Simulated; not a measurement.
# Si2Mo2AgC, PBE: a self-consistent calculation at fixed positions

Program: an electronic-structure code (development build), plane waves with its own PAW datasets. The cell is a known structure type with other elements put in, then strained and with its atoms displaced. It was generated, and needn't be a real material.

## Input

Lengths are in Å, energies in eV and positions fractional. Keys for the starting density, mixing and convergence are left out.

```yaml
crystal:
  lattice:
    - [4.027345, -0.000914, 0.00144]
    - [-0.000914, 4.027831, -0.003722]
    - [0.001848, -0.004778, 5.173932]
  atoms:
    - { symbol: Si, position: [0.520638, 0.514389, 0.298407] }
    - { symbol: Si, position: [0.531779, 0.512449, 0.73871] }
    - { symbol: Mo, position: [0.011238, 0.476017, 0.981005] }
    - { symbol: Mo, position: [0.476825, 0.995853, 0.978595] }
    - { symbol: Ag, position: [0.036319, 0.020278, 0.509517] }
    - { symbol: C, position: [0.012825, 0.013733, 0.980247] }
kpoints:
  mp_grid: { grid: [5, 5, 4], shift: [0.0, 0.0, 0.5] }
magnetization:
  spin_polarized: false
scf:
  occupations: { method: fermi_dirac }
  lower_state_search: "off"
hamiltonian:
  pseudopotentials: { kind: paw }
  xc: pbe
basis:
  ecutwfc: 420
```

## Result

- Free energy: -19021.8226 eV per cell, -3170.3038 eV per atom (its zero depends on the PAW datasets)
- Energy extrapolated to zero smearing: -19021.7817 eV per cell
- Valence electrons: 59
- k-points at the start of the run: 50
- Spin: not polarised

Electrons near each atom are the smooth valence density's integral over a sphere (radii in Å: Si 1.40, Mo 1.40, Ag 1.40, C 1.06). The spheres may overlap, only waves up to 11 Å⁻¹ are summed, and the values aren't ionic charges.

| Atom | Electrons |
|---|---|
| Si 1 | 3.60 |
| Si 2 | 4.22 |
| Mo 3 | 13.50 |
| Mo 4 | 13.49 |
| Ag 5 | 17.98 |
| C 6 | 4.30 |

Long-wave Fourier components of the smooth valence density, as its integral over the cell times exp(-iG·r), in electrons:

| h k l | d, Å | Re | Im |
|---|---|---|---|
| 0 0 1 | 5.174 | 8.43 | 4.40 |
| 0 1 0 | 4.028 | 13.9 | -3.06 |
| 1 0 0 | 4.027 | 13.6 | -5.12 |
| 0 1 -1 | 3.181 | -10.3 | -0.73 |
| 1 0 1 | 3.179 | -9.46 | 1.79 |
| 1 0 -1 | 3.177 | -10.1 | 0.06 |
| 0 1 1 | 3.175 | -9.78 | 1.49 |
| 1 -1 0 | 2.849 | 1.78 | -0.62 |
| 1 1 0 | 2.847 | 0.90 | -7.01 |
| 0 0 2 | 2.587 | 24.7 | 2.76 |
| 1 -1 1 | 2.497 | -21.1 | 1.12 |
| 1 1 -1 | 2.495 | -21.2 | 2.55 |
| 1 1 1 | 2.494 | -20.1 | 1.21 |
| 1 -1 -1 | 2.494 | -21.2 | 2.34 |

This state isn't known to be the ground state.
